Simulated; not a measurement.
# UAu2Si2, PBEsol with spin-orbit coupling: a self-consistent calculation at fixed positions

Program: an electronic-structure code (development build), plane waves with its own PAW datasets. The cell matches entry 1510463 of the Crystallography Open Database, at 1.038 times its volume per atom.

## Input

Lengths are in Å, energies in eV and positions fractional. Keys for the starting density, mixing and convergence are left out.

```yaml
crystal:
  lattice:
    - [-2.14114687, 2.14114687, 5.1895851]
    - [2.14114687, -2.14114687, 5.1895851]
    - [2.14114687, 2.14114687, -5.1895851]
  atoms:
    - { symbol: U, position: [0.0, 0.0, 0.0], spin: 2, spin_axis: [-0.35636, 0.35636, 0.86372] }
    - { symbol: Au, position: [0.75, 0.25, 0.5] }
    - { symbol: Au, position: [0.25, 0.75, 0.5] }
    - { symbol: Si, position: [0.375, 0.375, 0.0] }
    - { symbol: Si, position: [0.625, 0.625, 0.0] }
kpoints:
  mp_grid: { grid: [5, 5, 6], shift: [0.0, 0.0, 0.0] }
magnetization:
  noncollinear: true
  spin_orbit: true
scf:
  occupations: { method: fermi_dirac }
hamiltonian:
  pseudopotentials: { kind: paw_fr }
  xc: pbesol
basis:
  ecutwfc: 420
```

## Result

- Free energy: -41320.9763 eV per cell, -8264.1953 eV per atom (its zero depends on the PAW datasets)
- Energy extrapolated to zero smearing: -41320.8761 eV per cell
- Valence electrons: 60
- k-points at the start of the run: 76
- Spin: spinor wavefunctions
- Total spin moment of the cell: about (-1.0, 1.0, 1.4) μB

Electrons near each atom are the smooth valence density's integral over a sphere (radii in Å: U 1.40, Au 1.40, Si 1.40). The spheres may overlap, only waves up to 11 Å⁻¹ are summed, and the values aren't ionic charges. The spin moments are the program's own, under a smooth weight round each atom that overlaps its neighbours', so an atom can show some of a neighbour's spin and they needn't add up to the total.

| Atom | Electrons | Spin moment (x, y, z), μB |
|---|---|---|
| U 1 | 10.76 | -0.78, 0.79, 1.09 |
| Au 2 | 18.12 | 0.00, 0.00, 0.00 |
| Au 3 | 18.12 | 0.00, 0.00, 0.00 |
| Si 4 | 3.57 | 0.00, 0.00, 0.00 |
| Si 5 | 3.57 | 0.00, 0.00, 0.00 |

Long-wave Fourier components of the smooth valence density, as the integral over the cell of the density times exp(-iG·r), in electrons:

| h k l | d, Å | Re | Im |
|---|---|---|---|
| 1 1 -1 | 5.190 | -21.9 | 0.00 |
| 0 1 0 | 3.959 | 5.17 | 0.00 |
| 0 1 -1 | 3.959 | 5.17 | 0.00 |
| 1 0 0 | 3.959 | 5.17 | 0.00 |
| 1 0 -1 | 3.959 | 5.17 | 0.00 |
| 0 0 1 | 3.028 | -15.9 | 0.00 |
| 1 -1 0 | 3.028 | -15.9 | 0.00 |
| 1 2 -2 | 2.691 | 5.51 | 0.00 |
| 1 2 -1 | 2.691 | 5.51 | 0.00 |
| 2 1 -2 | 2.691 | 5.51 | 0.00 |
| 2 1 -1 | 2.691 | 5.51 | 0.00 |
| 0 2 -1 | 2.615 | 24.6 | 0.00 |
| 1 1 0 | 2.615 | 24.6 | 0.00 |
| 1 1 -2 | 2.615 | 24.6 | 0.00 |

This state isn't known to be the ground state. An open f shell has many self-consistent states, and a run often ends in a higher one.
